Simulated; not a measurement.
# Cr4Al8, r2SCAN: a self-consistent calculation at fixed positions

Program: an electronic-structure code (development build), plane waves with its own PAW datasets. The cell is disordered. It was generated, and needn't be a real material.

## Input

Lengths are in Å, energies in eV and positions fractional. Keys for the starting density, mixing and convergence are left out.

```yaml
crystal:
  lattice:
    - [6.303444, -1.013924, 0.32521]
    - [-0.816323, 6.74657, -0.316809]
    - [0.35236, 1.483104, 7.412064]
  atoms:
    - { symbol: Cr, position: [0.949733, 0.383383, 0.488777] }
    - { symbol: Cr, position: [0.121993, 0.002974, 0.42497] }
    - { symbol: Cr, position: [0.784729, 0.140588, 0.89409] }
    - { symbol: Cr, position: [0.127509, 0.893769, 0.84627] }
    - { symbol: Al, position: [0.471823, 0.243241, 0.633311] }
    - { symbol: Al, position: [0.830164, 0.616411, 0.161998] }
    - { symbol: Al, position: [0.727263, 0.565897, 0.798945] }
    - { symbol: Al, position: [0.65577, 0.919657, 0.579841] }
    - { symbol: Al, position: [0.435678, 0.592513, 0.400767] }
    - { symbol: Al, position: [0.589036, 0.179796, 0.257238] }
    - { symbol: Al, position: [0.458214, 0.726824, 0.027737] }
    - { symbol: Al, position: [0.215664, 0.473805, 0.796886] }
kpoints:
  mp_grid: { grid: [3, 3, 3], shift: [0.5, 0.5, 0.0] }
magnetization:
  spin_polarized: false
scf:
  occupations: { method: gaussian, width: 0.0592 }
  lower_state_search: "off"
hamiltonian:
  pseudopotentials: { kind: paw }
  xc: r2scan
basis:
  ecutwfc: 500
```

## Result

- Free energy: -17834.5218 eV per cell, -1486.2102 eV per atom (its zero depends on the PAW datasets)
- Energy extrapolated to zero smearing: -17834.5029 eV per cell
- Valence electrons: 80
- k-points at the start of the run: 14
- Spin: not polarised

Electrons near each atom are the smooth valence density's integral over a sphere (radii in Å: Cr 1.40, Al 1.40). The spheres may overlap, only waves up to 11 Å⁻¹ are summed, and the values aren't ionic charges.

| Atom | Electrons |
|---|---|
| Cr 1 | 12.72 |
| Cr 2 | 12.62 |
| Cr 3 | 12.73 |
| Cr 4 | 12.71 |
| Al 5 | 1.86 |
| Al 6 | 1.72 |
| Al 7 | 1.77 |
| Al 8 | 1.77 |
| Al 9 | 1.76 |
| Al 10 | 1.69 |
| Al 11 | 1.77 |
| Al 12 | 1.70 |

Long-wave Fourier components of the smooth valence density, as its integral over the cell times exp(-iG·r), in electrons:

| h k l | d, Å | Re | Im |
|---|---|---|---|
| 0 0 1 | 7.444 | -7.58 | 13.1 |
| 0 1 0 | 6.442 | 16.4 | -8.54 |
| 1 0 0 | 6.104 | 24.8 | 1.31 |
| 0 1 1 | 5.335 | 7.18 | 14.0 |
| 1 -1 0 | 5.260 | -7.84 | -4.98 |
| 1 0 1 | 4.997 | -12.5 | 11.8 |
| 0 1 -1 | 4.511 | 7.76 | 0.24 |
| 1 0 -1 | 4.484 | -7.46 | 3.57 |
| 1 -1 -1 | 4.385 | -2.13 | 7.61 |
| 1 -1 1 | 4.212 | -2.32 | -2.87 |
| 1 1 0 | 3.900 | 21.2 | -12.5 |
| 1 1 1 | 3.729 | 5.45 | 27.2 |
| 0 0 2 | 3.722 | 14.1 | 29.1 |
| 0 1 2 | 3.487 | 1.10 | 9.90 |

This state isn't known to be the ground state.
